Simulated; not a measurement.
# Sc2Ge2Au2, LDA with spin-orbit coupling: a self-consistent calculation at fixed positions

Program: an electronic-structure code (development build), plane waves with its own PAW datasets. The cell is strained, with displaced atoms. It was generated, and needn't be a real material.

## Input

Lengths are in Å, energies in eV and positions fractional. Keys for the starting density, mixing and convergence are left out.

```yaml
crystal:
  lattice:
    - [2.090386, 3.644233, 0.043591]
    - [-2.076363, 3.636136, 0.057904]
    - [-0.022744, 0.093114, 6.670267]
  atoms:
    - { symbol: Sc, position: [0.994808, 0.00568, 0.003413] }
    - { symbol: Sc, position: [0.977903, 0.004306, 0.501728] }
    - { symbol: Ge, position: [0.326343, 0.322832, 0.309892] }
    - { symbol: Ge, position: [0.676081, 0.661495, 0.806551] }
    - { symbol: Au, position: [0.347229, 0.350987, 0.70765] }
    - { symbol: Au, position: [0.644096, 0.664757, 0.209916] }
kpoints:
  mp_grid: { grid: [5, 5, 3], shift: [0.0, 0.5, 0.5] }
magnetization:
  noncollinear: true
  spin_orbit: true
scf:
  occupations: { method: fermi_dirac }
hamiltonian:
  pseudopotentials: { kind: paw_fr }
  xc: lda
basis:
  ecutwfc: 420
```

## Result

- Free energy: -38416.5579 eV per cell, -6402.7597 eV per atom (its zero depends on the PAW datasets)
- Energy extrapolated to zero smearing: -38416.5356 eV per cell
- Valence electrons: 88
- k-points at the start of the run: 38
- Spin: spinor wavefunctions, with every site's spin moment under 0.01 μB

Electrons near each atom are the smooth valence density's integral over a sphere (radii in Å: Sc 1.40, Ge 1.40, Au 1.40). The spheres may overlap, only waves up to 11 Å⁻¹ are summed, and the values aren't ionic charges.

| Atom | Electrons |
|---|---|
| Sc 1 | 9.74 |
| Sc 2 | 9.78 |
| Ge 3 | 13.42 |
| Ge 4 | 13.41 |
| Au 5 | 18.27 |
| Au 6 | 18.26 |

Long-wave Fourier components of the smooth valence density, as the integral over the cell of the density times exp(-iG·r), in electrons:

| h k l | d, Å | Re | Im |
|---|---|---|---|
| 0 0 1 | 6.668 | -0.49 | -0.07 |
| 1 1 0 | 3.639 | -6.51 | 0.51 |
| 1 0 0 | 3.622 | -11.2 | 0.90 |
| 0 1 0 | 3.610 | -10.6 | -0.23 |
| 0 0 2 | 3.334 | -23.6 | 0.70 |
| 1 1 1 | 3.232 | -6.67 | -11.7 |
| 0 1 1 | 3.201 | 3.60 | 9.63 |
| 1 0 1 | 3.193 | 2.57 | 11.3 |
| 1 0 -1 | 3.172 | -2.20 | 10.2 |
| 1 1 -1 | 3.158 | 7.07 | -13.6 |
| 0 1 -1 | 3.148 | -3.23 | 13.2 |
| 1 1 2 | 2.493 | 23.7 | -2.52 |
| 0 1 2 | 2.474 | 26.4 | -1.51 |
| 1 0 2 | 2.463 | 25.8 | 0.82 |

This state isn't known to be the ground state.
